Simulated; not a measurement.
# NiOClH2, a composed functional: a self-consistent calculation at fixed positions

Program: an electronic-structure code (development build), plane waves with its own PAW datasets. The cell is a crystal's, with a point defect. It was generated, and needn't be a real material.

## Input

Lengths are in Å, energies in eV and positions fractional. Keys for the starting density, mixing and convergence are left out.

```yaml
crystal:
  lattice:
    - [3.647678, -0.018496, -0.02071]
    - [-1.839857, 3.087509, 0.103078]
    - [-0.030507, 0.157718, 5.025505]
  atoms:
    - { symbol: Ni, position: [0.006945, 0.00651, 0.998084] }
    - { symbol: O, position: [0.331227, 0.657333, 0.189137] }
    - { symbol: Cl, position: [0.657896, 0.349899, 0.779365] }
    - { symbol: H, position: [0.311626, 0.662829, 0.466398] }
    - { symbol: H, position: [0.684828, 0.362041, 0.541212] }
kpoints:
  mp_grid: { grid: [6, 6, 4], shift: [0.0, 0.5, 0.0] }
magnetization:
  spin_polarized: false
scf:
  occupations: { method: fermi_dirac }
  lower_state_search: "off"
hamiltonian:
  pseudopotentials: { kind: paw }
  xc: { exchange: { b88: 0.28, slater: 0.72 }, correlation: pbe }
basis:
  ecutwfc: 420
```

## Result

- Free energy: -7394.3165 eV per cell, -1478.8633 eV per atom (its zero depends on the PAW datasets)
- Energy extrapolated to zero smearing: -7394.2396 eV per cell
- Valence electrons: 33
- k-points at the start of the run: 72
- Spin: not polarised

Electrons near each atom are the smooth valence density's integral over a sphere (radii in Å: Ni 1.38, O 0.95, Cl 1.28, H 0.66). The spheres may overlap, only waves up to 11 Å⁻¹ are summed, and the values aren't ionic charges.

| Atom | Electrons |
|---|---|
| Ni 1 | 17.43 |
| O 2 | 5.40 |
| Cl 3 | 6.53 |
| H 4 | 0.49 |
| H 5 | 0.87 |

Long-wave Fourier components of the smooth valence density, as its integral over the cell times exp(-iG·r), in electrons:

| h k l | d, Å | Re | Im |
|---|---|---|---|
| 0 0 1 | 5.018 | 17.6 | 0.42 |
| 1 -1 0 | 3.150 | 9.96 | 0.55 |
| 1 0 0 | 3.123 | 9.27 | -1.54 |
| 0 1 0 | 3.074 | 8.61 | 0.35 |
| 1 -1 -1 | 2.719 | 6.26 | 0.00 |
| 0 1 1 | 2.696 | 17.9 | 0.87 |
| 1 0 1 | 2.678 | 6.35 | -1.02 |
| 1 0 -1 | 2.627 | 17.7 | -1.97 |
| 1 -1 1 | 2.620 | 18.2 | 1.80 |
| 0 1 -1 | 2.552 | 6.68 | -0.28 |
| 0 0 2 | 2.509 | 7.85 | -1.47 |
| 0 1 2 | 2.005 | 13.9 | 0.12 |
| 1 -1 -2 | 2.003 | 9.81 | -1.75 |
| 1 0 2 | 1.977 | 10.2 | 1.32 |

This state isn't known to be the ground state.
